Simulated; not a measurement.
# CoCN2, PBE: a self-consistent calculation at fixed positions

Program: an electronic-structure code (development build), plane waves with its own PAW datasets. The cell is a known structure type with other elements put in, at an estimated volume. It was generated, and needn't be a real material.

## Input

Lengths are in Å, energies in eV and positions fractional. Keys for the starting density, mixing and convergence are left out.

```yaml
crystal:
  lattice:
    - [3.25302759, 0.0, 0.0]
    - [-1.6265133, 2.81721141, 0.0]
    - [-1.6265133, 0.9390708, 4.63236003]
  atoms:
    - { symbol: Co, position: [0.0, 0.0, 0.0001], spin: 3, spin_axis: [1.0, 0.0, 0.0] }
    - { symbol: C, position: [0.5, 0.5, 0.5] }
    - { symbol: "N", position: [0.5855, 0.4145, 0.7565] }
    - { symbol: "N", position: [0.4145, 0.5855, 0.2435] }
kpoints:
  mp_grid: { grid: [6, 6, 4], shift: [0.0, 0.0, 0.5] }
magnetization:
  noncollinear: true
  spin_orbit: false
  spin_spiral: { q: [0.386, -0.273, -0.378] }
scf:
  occupations: { method: gaussian, width: 0.1124 }
hamiltonian:
  pseudopotentials: { kind: paw }
  xc: pbe
basis:
  ecutwfc: 420
```

## Result

- Free energy: -6143.3838 eV per cell, -1535.8459 eV per atom (its zero depends on the PAW datasets)
- Energy extrapolated to zero smearing: -6143.3815 eV per cell
- Valence electrons: 31
- k-points at the start of the run: 72
- Spin: spinor wavefunctions

Electrons near each atom are the smooth valence density's integral over a sphere (radii in Å: Co 1.39, C 1.06, N 1.02). The spheres may overlap, only waves up to 11 Å⁻¹ are summed, and the values aren't ionic charges. The spin moments are the program's own, under a smooth weight round each atom that overlaps its neighbours', so an atom can show some of a neighbour's spin and they needn't add up to the total. Each is in the spiral's frame at its atom.

| Atom | Electrons | Spin moment (x, y, z), μB |
|---|---|---|
| Co 1 | 16.31 | 2.32, 0.00, 0.00 |
| C 2 | 5.51 | 0.07, 0.00, 0.00 |
| N 3 | 5.45 | 0.12, -0.02, 0.00 |
| N 4 | 5.45 | 0.12, 0.02, 0.00 |

Long-wave Fourier components of the smooth valence density, as the integral over the cell of the density times exp(-iG·r), in electrons:

| h k l | d, Å | Re | Im |
|---|---|---|---|
| 0 0 1 | 4.632 | 12.0 | -0.01 |
| 0 1 0 | 2.761 | 4.47 | 0.00 |
| 1 0 0 | 2.761 | 4.47 | 0.00 |
| 1 -1 -1 | 2.761 | 4.51 | 0.01 |
| 0 1 1 | 2.611 | 16.3 | -0.01 |
| 1 0 -1 | 2.611 | 16.3 | 0.01 |
| 1 -1 0 | 2.611 | 16.3 | 0.00 |
| 0 0 2 | 2.316 | 6.93 | -0.01 |
| 0 1 -1 | 2.188 | 9.04 | 0.01 |
| 1 0 1 | 2.188 | 9.04 | -0.01 |
| 1 -1 -2 | 2.188 | 9.12 | 0.01 |
| 0 1 2 | 1.979 | 12.0 | -0.01 |
| 1 0 -2 | 1.979 | 12.0 | 0.01 |
| 1 -1 1 | 1.979 | 12.0 | -0.01 |

This state isn't known to be the ground state.
